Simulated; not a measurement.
# Ge4F8, RPBE: a self-consistent calculation at fixed positions

Program: an electronic-structure code (development build), plane waves with its own PAW datasets. The cell is disordered. It was generated, and needn't be a real material.

## Input

Lengths are in Å, energies in eV and positions fractional. Keys for the starting density, mixing and convergence are left out.

```yaml
crystal:
  lattice:
    - [5.242166, -1.357443, 0.174368]
    - [-1.006053, 5.828318, 1.002975]
    - [-0.554064, -0.329065, 6.793349]
  atoms:
    - { symbol: Ge, position: [0.745975, 0.623941, 0.554409] }
    - { symbol: Ge, position: [0.036067, 0.779032, 0.131461] }
    - { symbol: Ge, position: [0.106538, 0.33243, 0.974339] }
    - { symbol: Ge, position: [0.584307, 0.072992, 0.741824] }
    - { symbol: F, position: [0.988364, 0.10673, 0.460372] }
    - { symbol: F, position: [0.60411, 0.658914, 0.914695] }
    - { symbol: F, position: [0.6666, 0.011397, 0.25166] }
    - { symbol: F, position: [0.438785, 0.631611, 0.212859] }
    - { symbol: F, position: [0.144643, 0.461063, 0.559953] }
    - { symbol: F, position: [0.062163, 0.979145, 0.7579] }
    - { symbol: F, position: [0.402864, 0.274118, 0.3584] }
    - { symbol: F, position: [0.320671, 0.844884, 0.451035] }
kpoints:
  mp_grid: { grid: [4, 4, 3], shift: [0.0, 0.0, 0.5] }
magnetization:
  spin_polarized: false
scf:
  occupations: { method: fermi_dirac, width: 0.0523 }
  lower_state_search: "off"
hamiltonian:
  pseudopotentials: { kind: paw }
  xc: rpbe
basis:
  ecutwfc: 420
```

## Result

- Free energy: -23670.1412 eV per cell, -1972.5118 eV per atom (its zero depends on the PAW datasets)
- Energy extrapolated to zero smearing: -23670.0934 eV per cell
- Valence electrons: 112
- k-points at the start of the run: 26
- Spin: not polarised

Electrons near each atom are the smooth valence density's integral over a sphere (radii in Å: Ge 1.40, F 0.96). The spheres may overlap, only waves up to 11 Å⁻¹ are summed, and the values aren't ionic charges.

| Atom | Electrons |
|---|---|
| Ge 1 | 12.03 |
| Ge 2 | 12.11 |
| Ge 3 | 12.14 |
| Ge 4 | 12.04 |
| F 5 | 6.49 |
| F 6 | 6.60 |
| F 7 | 6.49 |
| F 8 | 6.54 |
| F 9 | 6.53 |
| F 10 | 6.59 |
| F 11 | 6.50 |
| F 12 | 6.53 |

Long-wave Fourier components of the smooth valence density, as its integral over the cell times exp(-iG·r), in electrons:

| h k l | d, Å | Re | Im |
|---|---|---|---|
| 0 0 1 | 6.762 | -7.46 | -0.22 |
| 0 1 0 | 5.450 | 4.95 | 8.37 |
| 1 0 0 | 4.964 | 4.15 | -1.90 |
| 1 -1 0 | 4.729 | 8.50 | 7.62 |
| 0 1 1 | 4.543 | 6.18 | 4.06 |
| 1 -1 -1 | 4.057 | 1.41 | 9.03 |
| 1 0 1 | 4.042 | -1.45 | -3.80 |
| 0 1 -1 | 3.996 | -11.0 | -2.63 |
| 1 0 -1 | 3.962 | 16.0 | -5.25 |
| 1 -1 1 | 3.716 | 1.45 | 6.11 |
| 0 0 2 | 3.381 | 5.43 | -3.24 |
| 1 1 0 | 3.104 | -8.79 | 2.42 |
| 0 1 2 | 3.057 | -7.93 | 6.58 |
| 1 -2 0 | 2.934 | -32.3 | -9.32 |

This state isn't known to be the ground state.
